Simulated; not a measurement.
# O5Sr, r2SCAN: a self-consistent calculation at fixed positions

Program: an electronic-structure code (development build), plane waves with its own PAW datasets. The cell is a known structure type with other elements put in, at an estimated volume. It was generated, and needn't be a real material.

## Input

Lengths are in Å, energies in eV and positions fractional. Keys for the starting density, mixing and convergence are left out.

```yaml
crystal:
  lattice:
    - [4.626082, 0.0, 0.0]
    - [-2.313041, 4.006306, 0.0]
    - [0.0, 0.0, 3.740638]
  atoms:
    - { symbol: O, position: [0.5, 0.0, 0.5] }
    - { symbol: O, position: [0.5, 0.5, 0.5] }
    - { symbol: O, position: [0.0, 0.5, 0.5] }
    - { symbol: O, position: [0.3333, 0.6667, 0.0] }
    - { symbol: O, position: [0.6666, 0.3333, 0.0] }
    - { symbol: Sr, position: [0.0, 0.0, 0.0] }
kpoints:
  mp_grid: { grid: [5, 5, 5], shift: [0.0, 0.0, 0.0] }
magnetization:
  spin_polarized: false
scf:
  occupations: { method: gaussian, width: 0.0935 }
  lower_state_search: "off"
hamiltonian:
  pseudopotentials: { kind: paw }
  xc: r2scan
basis:
  ecutwfc: 500
```

## Result

- Free energy: -6381.2228 eV per cell, -1063.5371 eV per atom (its zero depends on the PAW datasets)
- Energy extrapolated to zero smearing: -6381.2111 eV per cell
- Valence electrons: 40
- k-points at the start of the run: 27
- Spin: not polarised

Electrons near each atom are the smooth valence density's integral over a sphere (radii in Å: O 0.95, Sr 1.40). The spheres may overlap, only waves up to 11 Å⁻¹ are summed, and the values aren't ionic charges.

| Atom | Electrons |
|---|---|
| O 1 | 5.19 |
| O 2 | 5.19 |
| O 3 | 5.19 |
| O 4 | 5.26 |
| O 5 | 5.26 |
| Sr 6 | 7.97 |

Long-wave Fourier components of the smooth valence density, as its integral over the cell times exp(-iG·r), in electrons:

| h k l | d, Å | Re | Im |
|---|---|---|---|
| 0 1 0 | 4.006 | -3.86 | 0.00 |
| 1 0 0 | 4.006 | -3.87 | 0.00 |
| 1 -1 0 | 4.006 | -3.87 | 0.00 |
| 0 0 1 | 3.741 | 1.20 | 0.00 |
| 0 1 1 | 2.734 | 4.02 | 0.00 |
| 0 1 -1 | 2.734 | 4.02 | 0.00 |
| 1 0 1 | 2.734 | 4.02 | 0.00 |
| 1 0 -1 | 2.734 | 4.02 | 0.00 |
| 1 -1 1 | 2.734 | 4.02 | 0.00 |
| 1 -1 -1 | 2.734 | 4.02 | 0.00 |
| 1 1 0 | 2.313 | 6.28 | 0.00 |
| 1 -2 0 | 2.313 | 6.28 | 0.00 |
| 2 -1 0 | 2.313 | 6.28 | 0.00 |
| 0 2 0 | 2.003 | 8.08 | 0.00 |

This state isn't known to be the ground state.
